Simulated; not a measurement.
# ReO6Ba2Ca, PBE: a self-consistent calculation at fixed positions

Program: an electronic-structure code (development build), plane waves with its own PAW datasets. The cell matches entry 1529017 of the Crystallography Open Database, at 0.993 times its volume per atom.

## Input

Lengths are in Å, energies in eV and positions fractional. Keys for the starting density, mixing and convergence are left out.

```yaml
crystal:
  lattice:
    - [0.0, 4.176052, 4.176052]
    - [4.176052, 0.0, 4.176052]
    - [4.176052, 4.176052, 0.0]
  atoms:
    - { symbol: Re, position: [0.0, 0.0, 0.0] }
    - { symbol: O, position: [0.767, 0.233, 0.233] }
    - { symbol: O, position: [0.233, 0.767, 0.233] }
    - { symbol: O, position: [0.233, 0.767, 0.767] }
    - { symbol: O, position: [0.767, 0.233, 0.767] }
    - { symbol: O, position: [0.233, 0.233, 0.767] }
    - { symbol: O, position: [0.767, 0.767, 0.233] }
    - { symbol: Ba, position: [0.25, 0.25, 0.25] }
    - { symbol: Ba, position: [0.75, 0.75, 0.75] }
    - { symbol: Ca, position: [0.5, 0.5, 0.5] }
kpoints:
  mp_grid: { grid: [4, 4, 4], shift: [0.0, 0.0, 0.0] }
magnetization:
  spin_polarized: false
scf:
  occupations: { method: fermi_dirac }
  lower_state_search: "off"
hamiltonian:
  pseudopotentials: { kind: paw }
  xc: pbe
basis:
  ecutwfc: 420
```

## Result

- Free energy: -27999.1059 eV per cell, -2799.9106 eV per atom (its zero depends on the PAW datasets)
- Energy extrapolated to zero smearing: -27999.0342 eV per cell
- Valence electrons: 81
- k-points at the start of the run: 8
- Spin: not polarised

Electrons near each atom are the smooth valence density's integral over a sphere (radii in Å: Re 1.40, O 0.95, Ba 1.40, Ca 1.40). The spheres may overlap, only waves up to 11 Å⁻¹ are summed, and the values aren't ionic charges.

| Atom | Electrons |
|---|---|
| Re 1 | 14.46 |
| O 2 | 5.70 |
| O 3 | 5.70 |
| O 4 | 5.70 |
| O 5 | 5.70 |
| O 6 | 5.70 |
| O 7 | 5.70 |
| Ba 8 | 7.37 |
| Ba 9 | 7.37 |
| Ca 10 | 8.94 |

Long-wave Fourier components of the smooth valence density, as the integral over the cell of the density times exp(-iG·r), in electrons:

| h k l | d, Å | Re | Im |
|---|---|---|---|
| 0 0 1 | 4.822 | 7.13 | 0.00 |
| 0 1 0 | 4.822 | 7.13 | 0.00 |
| 1 0 0 | 4.822 | 7.13 | 0.00 |
| 1 1 1 | 4.822 | 7.13 | 0.00 |
| 0 1 1 | 4.176 | 17.4 | 0.00 |
| 1 0 1 | 4.176 | 17.4 | 0.00 |
| 1 1 0 | 4.176 | 17.4 | 0.00 |
| 0 1 -1 | 2.953 | 11.6 | 0.00 |
| 1 0 -1 | 2.953 | 11.6 | 0.00 |
| 1 1 2 | 2.953 | 11.6 | 0.00 |
| 1 2 1 | 2.953 | 11.6 | 0.00 |
| 1 -1 0 | 2.953 | 11.6 | 0.00 |
| 2 1 1 | 2.953 | 11.6 | 0.00 |
| 0 1 2 | 2.518 | 0.86 | 0.00 |

This state isn't known to be the ground state.
